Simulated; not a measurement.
# Se2CuCr, a composed functional: a self-consistent calculation at fixed positions

Program: an electronic-structure code (development build), plane waves with its own PAW datasets. The cell is a known structure type with other elements put in, then strained and with its atoms displaced. It was generated, and needn't be a real material.

## Input

Lengths are in Å, energies in eV and positions fractional. Keys for the starting density, mixing and convergence are left out.

```yaml
crystal:
  lattice:
    - [1.642103, 3.06611, -0.048876]
    - [-1.889288, 3.208823, -0.026708]
    - [0.042741, -2.169702, 6.55006]
  atoms:
    - { symbol: Se, position: [0.785609, 0.722328, 0.214013] }
    - { symbol: Se, position: [0.284176, 0.241635, 0.785964] }
    - { symbol: Cu, position: [0.872675, 0.836161, 0.56523] }
    - { symbol: Cr, position: [0.988783, 0.998012, 0.008123] }
kpoints:
  mp_grid: { grid: [6, 6, 3], shift: [0.0, 0.0, 0.5] }
magnetization:
  spin_polarized: false
scf:
  occupations: { method: methfessel_paxton, width: 0.1764 }
  lower_state_search: "off"
hamiltonian:
  pseudopotentials: { kind: paw }
  xc: { exchange: rpbe, correlation: lda }
basis:
  ecutwfc: 420
```

## Result

- Free energy: -21096.4926 eV per cell, -5274.1231 eV per atom (its zero depends on the PAW datasets)
- Energy extrapolated to zero smearing: -21096.4903 eV per cell
- Valence electrons: 65
- k-points at the start of the run: 56
- Spin: not polarised

Electrons near each atom are the smooth valence density's integral over a sphere (radii in Å: Se 1.40, Cu 1.40, Cr 1.40). The spheres may overlap, only waves up to 11 Å⁻¹ are summed, and the values aren't ionic charges.

| Atom | Electrons |
|---|---|
| Se 1 | 15.27 |
| Se 2 | 15.33 |
| Cu 3 | 18.56 |
| Cr 4 | 13.53 |

Long-wave Fourier components of the smooth valence density, as its integral over the cell times exp(-iG·r), in electrons:

| h k l | d, Å | Re | Im |
|---|---|---|---|
| 0 0 1 | 6.523 | 2.86 | 6.40 |
| 0 0 2 | 3.261 | -0.51 | -12.1 |
| 0 1 0 | 3.139 | 16.0 | 12.7 |
| 1 1 -1 | 3.102 | 15.0 | -9.90 |
| 0 1 -1 | 3.025 | -14.0 | -16.4 |
| 1 1 0 | 2.959 | -15.9 | 17.1 |
| 1 0 0 | 2.926 | 19.4 | 11.0 |
| 1 0 -1 | 2.861 | -16.1 | -7.72 |
| 0 1 1 | 2.666 | 16.6 | -6.16 |
| 1 1 -2 | 2.666 | 14.8 | 6.17 |
| 1 0 1 | 2.513 | 14.2 | -8.96 |
| 0 1 -2 | 2.468 | -2.73 | 12.8 |
| 1 1 1 | 2.415 | 0.85 | -12.1 |
| 1 0 -2 | 2.393 | -0.76 | 16.1 |

This state isn't known to be the ground state.
